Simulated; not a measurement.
# Li2Hg2Sn2, revPBE: a self-consistent calculation at fixed positions

Program: an electronic-structure code (development build), plane waves with its own PAW datasets. The cell is a known structure type with other elements put in, then strained and with its atoms displaced. It was generated, and needn't be a real material.

## Input

Lengths are in Å, energies in eV and positions fractional. Keys for the starting density, mixing and convergence are left out.

```yaml
crystal:
  lattice:
    - [2.487287, 4.348727, 0.006543]
    - [-2.505417, 4.359194, -0.004965]
    - [0.014875, 0.001178, 6.424789]
  atoms:
    - { symbol: Li, position: [0.021523, 0.973226, 0.006484] }
    - { symbol: Li, position: [0.938582, 0.046776, 0.486994] }
    - { symbol: Hg, position: [0.317256, 0.26658, 0.254829] }
    - { symbol: Hg, position: [0.680569, 0.65006, 0.727275] }
    - { symbol: Sn, position: [0.684533, 0.663894, 0.281593] }
    - { symbol: Sn, position: [0.34108, 0.314517, 0.723439] }
kpoints:
  mp_grid: { grid: [4, 4, 3], shift: [0.5, 0.0, 0.5] }
magnetization:
  spin_polarized: false
scf:
  occupations: { method: cold, width: 0.2809 }
  lower_state_search: "off"
hamiltonian:
  pseudopotentials: { kind: paw }
  xc: revpbe
basis:
  ecutwfc: 420
```

## Result

- Free energy: -40119.2132 eV per cell, -6686.5355 eV per atom (its zero depends on the PAW datasets)
- Energy extrapolated to zero smearing: -40119.2073 eV per cell
- Valence electrons: 74
- k-points at the start of the run: 24
- Spin: not polarised

Electrons near each atom are the smooth valence density's integral over a sphere (radii in Å: Li 1.40, Hg 1.40, Sn 1.40). The spheres may overlap, only waves up to 11 Å⁻¹ are summed, and the values aren't ionic charges.

| Atom | Electrons |
|---|---|
| Li 1 | 2.39 |
| Li 2 | 2.52 |
| Hg 3 | 18.68 |
| Hg 4 | 18.64 |
| Sn 5 | 12.27 |
| Sn 6 | 12.19 |

Long-wave Fourier components of the smooth valence density, as its integral over the cell times exp(-iG·r), in electrons:

| h k l | d, Å | Re | Im |
|---|---|---|---|
| 0 0 1 | 6.425 | -7.49 | -0.41 |
| 1 1 0 | 4.354 | -28.8 | -5.44 |
| 0 1 0 | 4.339 | -16.2 | -3.86 |
| 1 0 0 | 4.323 | -18.8 | 1.27 |
| 1 1 1 | 3.605 | 7.68 | 7.02 |
| 1 1 -1 | 3.604 | -1.10 | -3.72 |
| 0 1 -1 | 3.602 | 12.1 | 5.53 |
| 1 0 1 | 3.594 | -6.79 | -4.55 |
| 0 1 1 | 3.589 | -6.40 | -6.38 |
| 1 0 -1 | 3.580 | 12.3 | -1.20 |
| 0 0 2 | 3.212 | -38.2 | -2.26 |
| 0 1 -2 | 2.587 | 17.6 | 1.33 |
| 1 1 2 | 2.585 | 26.3 | 4.40 |
| 1 1 -2 | 2.584 | 24.1 | 2.88 |

This state isn't known to be the ground state.
